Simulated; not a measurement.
# CuPd3Ge4, a composed functional: a self-consistent calculation at fixed positions

Program: an electronic-structure code (development build), plane waves with its own PAW datasets. The cell is a crystal's, with a point defect. It was generated, and needn't be a real material.

## Input

Lengths are in Å, energies in eV and positions fractional. Keys for the starting density, mixing and convergence are left out.

```yaml
crystal:
  lattice:
    - [6.198435, 0.002406, -0.130061]
    - [0.002197, 5.575018, 0.007643]
    - [-0.0717, 0.004615, 3.376232]
  atoms:
    - { symbol: Cu, position: [0.199804, 0.944842, 0.242839] }
    - { symbol: Pd, position: [0.815027, 0.954959, 0.653636] }
    - { symbol: Pd, position: [0.704706, 0.565952, 0.744161] }
    - { symbol: Pd, position: [0.303979, 0.514123, 0.222287] }
    - { symbol: Ge, position: [0.538361, 0.18939, 0.325829] }
    - { symbol: Ge, position: [0.405094, 0.8462, 0.780855] }
    - { symbol: Ge, position: [0.074205, 0.34523, 0.76556] }
    - { symbol: Ge, position: [0.933834, 0.728371, 0.243086] }
kpoints:
  mp_grid: { grid: [3, 3, 5], shift: [0.5, 0.0, 0.5] }
magnetization:
  spin_polarized: false
scf:
  occupations: { method: fermi_dirac, width: 0.0152 }
  lower_state_search: "off"
hamiltonian:
  pseudopotentials: { kind: paw }
  xc: { exchange: { rpw86: 0.52, rpbe: 0.48 }, correlation: pbe }
basis:
  ecutwfc: 420
```

## Result

- Free energy: -44893.8377 eV per cell, -5611.7297 eV per atom (its zero depends on the PAW datasets)
- Energy extrapolated to zero smearing: -44893.8358 eV per cell
- Valence electrons: 129
- k-points at the start of the run: 23
- Spin: not polarised

Electrons near each atom are the smooth valence density's integral over a sphere (radii in Å: Cu 1.40, Pd 1.40, Ge 1.40). The spheres may overlap, only waves up to 11 Å⁻¹ are summed, and the values aren't ionic charges.

| Atom | Electrons |
|---|---|
| Cu 1 | 19.49 |
| Pd 2 | 18.08 |
| Pd 3 | 17.80 |
| Pd 4 | 17.80 |
| Ge 5 | 13.21 |
| Ge 6 | 13.60 |
| Ge 7 | 13.11 |
| Ge 8 | 14.34 |

Long-wave Fourier components of the smooth valence density, as its integral over the cell times exp(-iG·r), in electrons:

| h k l | d, Å | Re | Im |
|---|---|---|---|
| 1 0 0 | 6.194 | 2.13 | -6.39 |
| 0 1 0 | 5.575 | 4.41 | 18.8 |
| 1 1 0 | 4.146 | -1.54 | 4.02 |
| 1 -1 0 | 4.142 | 5.77 | -7.28 |
| 0 0 1 | 3.374 | -6.10 | -3.79 |
| 2 0 0 | 3.097 | -14.7 | 5.09 |
| 1 0 -1 | 3.017 | 30.1 | -11.6 |
| 1 0 1 | 2.912 | -27.4 | -11.2 |
| 0 1 1 | 2.890 | -7.99 | -2.06 |
| 0 1 -1 | 2.883 | -8.73 | 9.23 |
| 0 2 0 | 2.788 | 15.9 | 13.4 |
| 2 1 0 | 2.708 | -21.1 | -8.47 |
| 2 -1 0 | 2.706 | 21.2 | 18.1 |
| 1 -1 -1 | 2.656 | 26.6 | -1.64 |

This state isn't known to be the ground state.
